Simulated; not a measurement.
# Fe2Cl4, r2SCAN: a self-consistent calculation at fixed positions

Program: an electronic-structure code (development build), plane waves with its own PAW datasets. The cell is a known structure type with other elements put in, at an estimated volume. It was generated, and needn't be a real material.

## Input

Lengths are in Å, energies in eV and positions fractional. Keys for the starting density, mixing and convergence are left out.

```yaml
crystal:
  lattice:
    - [5.81104529, 0.0, 0.0]
    - [0.0, 5.81104529, 0.0]
    - [0.0, 0.0, 3.81990037]
  atoms:
    - { symbol: Fe, position: [0.0, 0.0, 0.0], spin: 4.0 }
    - { symbol: Fe, position: [0.5, 0.5, 0.5], spin: -4.0 }
    - { symbol: Cl, position: [0.304, 0.304, 0.0] }
    - { symbol: Cl, position: [0.696, 0.696, 0.0] }
    - { symbol: Cl, position: [0.804, 0.196, 0.5] }
    - { symbol: Cl, position: [0.196, 0.804, 0.5] }
kpoints:
  mp_grid: { grid: [3, 3, 5], shift: [0.0, 0.0, 0.5] }
magnetization:
  spin_polarized: true
scf:
  occupations: { method: fermi_dirac }
hamiltonian:
  pseudopotentials: { kind: paw }
  xc: r2scan
basis:
  ecutwfc: 500
```

## Result

- Free energy: -13312.3358 eV per cell, -2218.7226 eV per atom (its zero depends on the PAW datasets)
- Energy extrapolated to zero smearing: -13312.3332 eV per cell
- Valence electrons: 60
- k-points at the start of the run: 12
- Spin: collinear
- Total spin moment of the cell: about 0.0 μB

Electrons near each atom are the smooth valence density's integral over a sphere (radii in Å: Fe 1.40, Cl 1.28). The spheres may overlap, only waves up to 11 Å⁻¹ are summed, and the values aren't ionic charges. The spin moments are the program's own, from other spheres that don't overlap.

| Atom | Electrons | Spin moment, μB |
|---|---|---|
| Fe 1 | 14.99 | 3.54 |
| Fe 2 | 14.99 | -3.54 |
| Cl 3 | 6.27 | -0.02 |
| Cl 4 | 6.27 | -0.02 |
| Cl 5 | 6.27 | 0.02 |
| Cl 6 | 6.27 | 0.02 |

Long-wave Fourier components of the smooth valence density, as the integral over the cell of the density times exp(-iG·r), in electrons:

| h k l | d, Å | Re | Im |
|---|---|---|---|
| 1 1 0 | 4.109 | 27.9 | 0.00 |
| 1 -1 0 | 4.109 | 27.9 | 0.00 |
| 0 1 1 | 3.192 | 18.2 | 0.00 |
| 0 1 -1 | 3.192 | 18.2 | 0.00 |
| 1 0 1 | 3.192 | 18.2 | 0.00 |
| 1 0 -1 | 3.192 | 18.2 | 0.00 |
| 0 2 0 | 2.905 | 11.9 | 0.00 |
| 2 0 0 | 2.905 | 11.9 | 0.00 |
| 1 1 1 | 2.798 | -11.1 | 0.00 |
| 1 1 -1 | 2.798 | -11.1 | 0.00 |
| 1 -1 1 | 2.798 | 11.1 | 0.00 |
| 1 -1 -1 | 2.798 | 11.1 | 0.00 |
| 1 2 0 | 2.599 | 6.72 | 0.00 |
| 1 -2 0 | 2.599 | -6.72 | 0.00 |

This state isn't known to be the ground state.
